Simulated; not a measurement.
# Li2Tb, PBE: a self-consistent calculation at fixed positions

Program: an electronic-structure code (development build), plane waves with its own PAW datasets. The cell is a known structure type with other elements put in, then strained and with its atoms displaced. It was generated, and needn't be a real material.

## Input

Lengths are in Å, energies in eV and positions fractional. Keys for the starting density, mixing and convergence are left out.

```yaml
crystal:
  lattice:
    - [0.000844, 3.904715, 0.001784]
    - [3.897661, 0.000844, -0.005535]
    - [1.955836, 1.950657, -4.634891]
  atoms:
    - { symbol: Li, position: [0.725067, 0.240982, 0.478435] }
    - { symbol: Li, position: [0.229743, 0.770666, 0.49155] }
    - { symbol: Tb, position: [0.080399, 0.027746, 0.948115] }
kpoints:
  mp_grid: { grid: [5, 5, 4], shift: [0.5, 0.0, 0.0] }
magnetization:
  spin_polarized: false
scf:
  occupations: { method: fermi_dirac }
  lower_state_search: "off"
hamiltonian:
  pseudopotentials: { kind: paw }
  xc: pbe
basis:
  ecutwfc: 420
```

## Result

- Free energy: -10346.8966 eV per cell, -3448.9655 eV per atom (its zero depends on the PAW datasets)
- Energy extrapolated to zero smearing: -10346.4466 eV per cell
- Valence electrons: 25
- k-points at the start of the run: 51
- Spin: not polarised

Electrons near each atom are the smooth valence density's integral over a sphere (radii in Å: Li 1.40, Tb 1.40). The spheres may overlap, only waves up to 11 Å⁻¹ are summed, and the values aren't ionic charges.

| Atom | Electrons |
|---|---|
| Li 1 | 2.74 |
| Li 2 | 2.73 |
| Tb 3 | 16.87 |

Long-wave Fourier components of the smooth valence density, as its integral over the cell times exp(-iG·r), in electrons:

| h k l | d, Å | Re | Im |
|---|---|---|---|
| 0 0 1 | 4.633 | 9.43 | 4.35 |
| 1 0 0 | 3.599 | 11.4 | -6.36 |
| 1 0 1 | 3.597 | 13.1 | -2.28 |
| 0 1 1 | 3.596 | 12.4 | 1.95 |
| 0 1 0 | 3.589 | 13.2 | -2.29 |
| 1 1 1 | 2.759 | 7.07 | -4.47 |
| 1 -1 0 | 2.758 | 7.11 | -4.17 |
| 0 1 2 | 2.424 | 9.25 | 4.58 |
| 1 0 -1 | 2.424 | 6.52 | -7.23 |
| 1 0 2 | 2.421 | 9.39 | 1.34 |
| 0 1 -1 | 2.417 | 8.41 | -4.67 |
| 1 -1 -1 | 2.373 | 10.7 | -5.60 |
| 1 1 2 | 2.372 | 12.6 | 0.62 |
| 1 1 0 | 2.369 | 10.6 | -5.70 |

This state isn't known to be the ground state.
